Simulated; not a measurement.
# S6P2Hg2, PBE with spin-orbit coupling: a self-consistent calculation at fixed positions

Program: an electronic-structure code (development build), plane waves with its own PAW datasets. The cell is strained, with displaced atoms. It was generated, and needn't be a real material.

## Input

Lengths are in Å, energies in eV and positions fractional. Keys for the starting density, mixing and convergence are left out.

```yaml
crystal:
  lattice:
    - [5.959107, 0.040018, 0.071335]
    - [-2.872309, 5.381117, -0.0675]
    - [-1.774325, -1.984655, 6.481708]
  atoms:
    - { symbol: S, position: [0.091002, 0.343072, 0.192008] }
    - { symbol: S, position: [0.955921, 0.678386, 0.821805] }
    - { symbol: S, position: [0.29378, 0.245167, 0.719244] }
    - { symbol: S, position: [0.684145, 0.746411, 0.241081] }
    - { symbol: S, position: [0.52265, 0.166094, 0.270767] }
    - { symbol: S, position: [0.516297, 0.876812, 0.730378] }
    - { symbol: P, position: [0.444623, 0.43028, 0.312569] }
    - { symbol: P, position: [0.525485, 0.551609, 0.66711] }
    - { symbol: Hg, position: [0.877473, 0.247963, 0.659916] }
    - { symbol: Hg, position: [0.139123, 0.770737, 0.347911] }
kpoints:
  mp_grid: { grid: [4, 4, 3], shift: [0.0, 0.5, 0.0] }
magnetization:
  noncollinear: true
  spin_orbit: true
scf:
  occupations: { method: fermi_dirac }
hamiltonian:
  pseudopotentials: { kind: paw_fr }
  xc: pbe
basis:
  ecutwfc: 420
```

## Result

- Free energy: -34631.9922 eV per cell, -3463.1992 eV per atom (its zero depends on the PAW datasets)
- Energy extrapolated to zero smearing: -34631.9921 eV per cell
- Valence electrons: 86
- k-points at the start of the run: 24
- Spin: spinor wavefunctions, with every site's spin moment under 0.01 μB

Electrons near each atom are the smooth valence density's integral over a sphere (radii in Å: S 1.32, P 1.39, Hg 1.40). The spheres may overlap, only waves up to 11 Å⁻¹ are summed, and the values aren't ionic charges.

| Atom | Electrons |
|---|---|
| S 1 | 5.69 |
| S 2 | 5.28 |
| S 3 | 5.65 |
| S 4 | 5.44 |
| S 5 | 5.62 |
| S 6 | 5.49 |
| P 7 | 6.11 |
| P 8 | 5.52 |
| Hg 9 | 18.63 |
| Hg 10 | 18.52 |

Long-wave Fourier components of the smooth valence density, as the integral over the cell of the density times exp(-iG·r), in electrons:

| h k l | d, Å | Re | Im |
|---|---|---|---|
| 0 0 1 | 6.490 | -21.2 | -0.03 |
| 0 1 0 | 5.158 | -2.94 | -0.90 |
| 1 -1 0 | 5.146 | -14.0 | 0.41 |
| 1 0 0 | 4.936 | 12.3 | -2.07 |
| 1 0 -1 | 4.837 | 11.1 | -0.47 |
| 0 1 -1 | 4.788 | -20.8 | 0.86 |
| 1 -1 -1 | 4.183 | 24.5 | 1.68 |
| 1 -1 1 | 3.897 | -6.26 | -0.74 |
| 0 1 1 | 3.557 | 16.7 | 0.71 |
| 1 0 1 | 3.394 | -19.4 | 3.33 |
| 1 0 -2 | 3.299 | -16.9 | -0.96 |
| 0 0 2 | 3.245 | -27.6 | -0.82 |
| 0 1 -2 | 3.208 | 26.3 | 0.24 |
| 1 1 -1 | 3.109 | -28.1 | 2.52 |

This state isn't known to be the ground state.
